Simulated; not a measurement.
# O8Al4Ca2, PBE: a self-consistent calculation at fixed positions

Program: an electronic-structure code (development build), plane waves with its own PAW datasets. The cell is strained, with displaced atoms. It was generated, and needn't be a real material.

## Input

Lengths are in Å, energies in eV and positions fractional. Keys for the starting density, mixing and convergence are left out.

```yaml
crystal:
  lattice:
    - [5.442861, 0.009281, -0.020013]
    - [0.006285, 3.678093, -0.010142]
    - [-1.386456, -0.020968, 6.986966]
  atoms:
    - { symbol: O, position: [0.635284, 0.276012, 0.070168] }
    - { symbol: O, position: [0.367632, 0.751173, 0.930936] }
    - { symbol: O, position: [0.125115, 0.255408, 0.06453] }
    - { symbol: O, position: [0.865204, 0.777755, 0.923261] }
    - { symbol: Al, position: [0.352521, 0.244155, 0.889478] }
    - { symbol: Al, position: [0.652287, 0.751947, 0.124274] }
    - { symbol: Ca, position: [0.724281, 0.24808, 0.411387] }
    - { symbol: Ca, position: [0.242687, 0.748815, 0.556394] }
    - { symbol: O, position: [0.545323, 0.242783, 0.707838] }
    - { symbol: O, position: [0.456171, 0.758351, 0.305708] }
    - { symbol: O, position: [0.071971, 0.289326, 0.692368] }
    - { symbol: O, position: [0.956715, 0.750749, 0.30505] }
    - { symbol: Al, position: [0.832273, 0.238449, 0.860037] }
    - { symbol: Al, position: [0.154633, 0.759067, 0.125746] }
kpoints:
  mp_grid: { grid: [4, 5, 3], shift: [0.5, 0.0, 0.0] }
magnetization:
  spin_polarized: false
scf:
  occupations: { method: fermi_dirac }
  lower_state_search: "off"
hamiltonian:
  pseudopotentials: { kind: paw }
  xc: pbe
basis:
  ecutwfc: 420
```

## Result

- Free energy: -10344.0124 eV per cell, -738.8580 eV per atom (its zero depends on the PAW datasets)
- Energy extrapolated to zero smearing: -10344.0124 eV per cell
- Valence electrons: 80
- k-points at the start of the run: 30
- Spin: not polarised

Electrons near each atom are the smooth valence density's integral over a sphere (radii in Å: O 0.95, Al 1.40, Ca 1.40). The spheres may overlap, only waves up to 11 Å⁻¹ are summed, and the values aren't ionic charges.

| Atom | Electrons |
|---|---|
| O 1 | 5.98 |
| O 2 | 5.97 |
| O 3 | 5.93 |
| O 4 | 5.93 |
| Al 5 | 4.67 |
| Al 6 | 4.39 |
| Ca 7 | 8.66 |
| Ca 8 | 8.76 |
| O 9 | 5.87 |
| O 10 | 5.85 |
| O 11 | 5.80 |
| O 12 | 5.86 |
| Al 13 | 4.37 |
| Al 14 | 4.15 |

Long-wave Fourier components of the smooth valence density, as its integral over the cell times exp(-iG·r), in electrons:

| h k l | d, Å | Re | Im |
|---|---|---|---|
| 0 0 1 | 6.982 | 4.00 | -1.01 |
| 1 0 0 | 5.335 | -1.22 | -0.61 |
| 1 0 -1 | 4.714 | -6.76 | 0.84 |
| 1 0 1 | 3.884 | 6.78 | 1.53 |
| 0 1 0 | 3.678 | -0.60 | 0.16 |
| 0 0 2 | 3.491 | 4.47 | 2.49 |
| 0 1 -1 | 3.261 | -6.16 | -0.67 |
| 0 1 1 | 3.247 | 6.63 | -1.41 |
| 1 0 -2 | 3.229 | 10.4 | -0.54 |
| 1 1 0 | 3.031 | 10.4 | 2.02 |
| 1 -1 0 | 3.025 | -11.4 | -0.57 |
| 1 1 -1 | 2.908 | -6.87 | 1.42 |
| 1 -1 -1 | 2.892 | 11.5 | -0.01 |
| 1 0 2 | 2.687 | -8.08 | -2.99 |

This state isn't known to be the ground state.
